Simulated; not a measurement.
# Rh8Tm4, r2SCAN: a self-consistent calculation at fixed positions

Program: an electronic-structure code (development build), plane waves with its own PAW datasets. The cell matches entry 1523512 of the Crystallography Open Database, at 1.015 times its volume per atom.

## Input

Lengths are in Å, energies in eV and positions fractional. Keys for the starting density, mixing and convergence are left out.

```yaml
crystal:
  lattice:
    - [0.0, 3.72685898, 3.72685898]
    - [7.45371796, 0.0, 7.45371796]
    - [3.72685898, 3.72685898, 0.0]
  atoms:
    - { symbol: Rh, position: [0.625, 0.3125, 0.625] }
    - { symbol: Rh, position: [0.625, 0.8125, 0.625] }
    - { symbol: Rh, position: [0.125, 0.3125, 0.625] }
    - { symbol: Rh, position: [0.125, 0.8125, 0.625] }
    - { symbol: Rh, position: [0.625, 0.3125, 0.125] }
    - { symbol: Rh, position: [0.625, 0.8125, 0.125] }
    - { symbol: Rh, position: [0.625, 0.0625, 0.625] }
    - { symbol: Rh, position: [0.625, 0.5625, 0.625] }
    - { symbol: Tm, position: [0.0, 0.0, 0.0] }
    - { symbol: Tm, position: [0.0, 0.5, 0.0] }
    - { symbol: Tm, position: [0.25, 0.125, 0.25] }
    - { symbol: Tm, position: [0.25, 0.625, 0.25] }
kpoints:
  mp_grid: { grid: [4, 2, 4], shift: [0.0, 0.5, 0.0] }
magnetization:
  spin_polarized: false
scf:
  occupations: { method: gaussian, width: 0.0442 }
hamiltonian:
  pseudopotentials: { kind: paw }
  xc: r2scan
basis:
  ecutwfc: 500
```

## Result

- Free energy: -103017.1245 eV per cell, -8584.7604 eV per atom (its zero depends on the PAW datasets)
- Energy extrapolated to zero smearing: -103017.0743 eV per cell
- Valence electrons: 228
- k-points at the start of the run: 5
- Spin: not polarised

Electrons near each atom are the smooth valence density's integral over a sphere (radii in Å: Rh 1.40, Tm 1.40). The spheres may overlap, only waves up to 11 Å⁻¹ are summed, and the values aren't ionic charges.

| Atom | Electrons |
|---|---|
| Rh 1 | 16.47 |
| Rh 2 | 16.47 |
| Rh 3 | 16.47 |
| Rh 4 | 16.47 |
| Rh 5 | 16.47 |
| Rh 6 | 16.47 |
| Rh 7 | 16.47 |
| Rh 8 | 16.47 |
| Tm 9 | 20.93 |
| Tm 10 | 20.93 |
| Tm 11 | 20.93 |
| Tm 12 | 20.93 |

Long-wave Fourier components of the smooth valence density, as its integral over the cell times exp(-iG·r), in electrons:

| h k l | d, Å | Re | Im |
|---|---|---|---|
| 0 0 1 | 4.303 | -0.81 | 0.81 |
| 0 2 0 | 4.303 | -0.79 | 0.79 |
| 1 0 0 | 4.303 | -0.81 | 0.81 |
| 1 2 1 | 4.303 | -0.81 | -0.81 |
| 0 2 -1 | 2.635 | 57.8 | 0.00 |
| 1 0 -1 | 2.635 | 57.8 | 0.00 |
| 1 2 2 | 2.635 | 57.8 | 0.00 |
| 1 4 1 | 2.635 | 57.8 | 0.00 |
| 1 -2 0 | 2.635 | 57.8 | 0.00 |
| 2 2 1 | 2.635 | 57.8 | 0.00 |
| 0 2 2 | 2.247 | 48.2 | 48.2 |
| 0 4 1 | 2.247 | 48.1 | 48.1 |
| 1 0 2 | 2.247 | 48.2 | 48.2 |
| 1 2 -1 | 2.247 | 48.2 | -48.2 |

This state isn't known to be the ground state.
